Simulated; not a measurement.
# As4Pd2Sr2, PBEsol: a self-consistent calculation at fixed positions

Program: an electronic-structure code (development build), plane waves with its own PAW datasets. The cell is a known structure type with other elements put in, then strained and with its atoms displaced. It was generated, and needn't be a real material.

## Input

Lengths are in Å, energies in eV and positions fractional. Keys for the starting density, mixing and convergence are left out.

```yaml
crystal:
  lattice:
    - [4.323463, 0.025322, 0.059066]
    - [2.130732, -5.16513, 0.072431]
    - [-0.107044, 0.063506, -7.969089]
  atoms:
    - { symbol: As, position: [0.177219, 0.68934, 0.444493] }
    - { symbol: As, position: [0.879053, 0.269233, 0.960697] }
    - { symbol: As, position: [0.849224, 0.240134, 0.554781] }
    - { symbol: As, position: [0.163567, 0.723728, 0.056374] }
    - { symbol: Pd, position: [0.296747, 0.434642, 0.742782], spin: 1, spin_axis: [0.12793, -0.84635, -0.51704] }
    - { symbol: Pd, position: [0.688556, 0.570969, 0.262871], spin: 1, spin_axis: [0.81958, -0.04665, 0.57106] }
    - { symbol: Sr, position: [0.401025, 0.132272, 0.270828] }
    - { symbol: Sr, position: [0.538709, 0.902338, 0.753808] }
kpoints:
  mp_grid: { grid: [5, 4, 3], shift: [0.5, 0.0, 0.5] }
magnetization:
  noncollinear: true
  spin_orbit: false
scf:
  occupations: { method: fermi_dirac }
hamiltonian:
  pseudopotentials: { kind: paw }
  xc: pbesol
basis:
  ecutwfc: 420
```

## Result

- Free energy: -40053.9066 eV per cell, -5006.7383 eV per atom (its zero depends on the PAW datasets)
- Energy extrapolated to zero smearing: -40053.8389 eV per cell
- Valence electrons: 116
- k-points at the start of the run: 31
- Spin: spinor wavefunctions, with every site's spin moment under 0.01 μB

Electrons near each atom are the smooth valence density's integral over a sphere (radii in Å: As 1.40, Pd 1.40, Sr 1.40). The spheres may overlap, only waves up to 11 Å⁻¹ are summed, and the values aren't ionic charges.

| Atom | Electrons |
|---|---|
| As 1 | 13.94 |
| As 2 | 13.82 |
| As 3 | 13.90 |
| As 4 | 13.83 |
| Pd 5 | 17.21 |
| Pd 6 | 17.28 |
| Sr 7 | 8.12 |
| Sr 8 | 8.11 |

Long-wave Fourier components of the smooth valence density, as its integral over the cell times exp(-iG·r), in electrons:

| h k l | d, Å | Re | Im |
|---|---|---|---|
| 0 0 1 | 7.966 | -2.69 | -1.38 |
| 0 1 0 | 5.177 | -24.8 | -1.73 |
| 0 1 -1 | 4.374 | -17.1 | -2.01 |
| 0 1 1 | 4.309 | 19.9 | 3.69 |
| 1 0 0 | 4.006 | 6.37 | -5.51 |
| 0 0 2 | 3.983 | -2.44 | 0.89 |
| 1 1 0 | 3.971 | 19.5 | -0.33 |
| 1 0 -1 | 3.606 | -5.09 | -1.30 |
| 1 1 -1 | 3.599 | 12.8 | -2.63 |
| 1 0 1 | 3.552 | 12.0 | 0.12 |
| 1 1 1 | 3.510 | -14.1 | -4.95 |
| 0 1 -2 | 3.182 | 11.6 | 0.51 |
| 0 1 2 | 3.132 | 8.10 | -3.66 |
| 1 1 -2 | 2.857 | 29.6 | 4.49 |

This state isn't known to be the ground state.
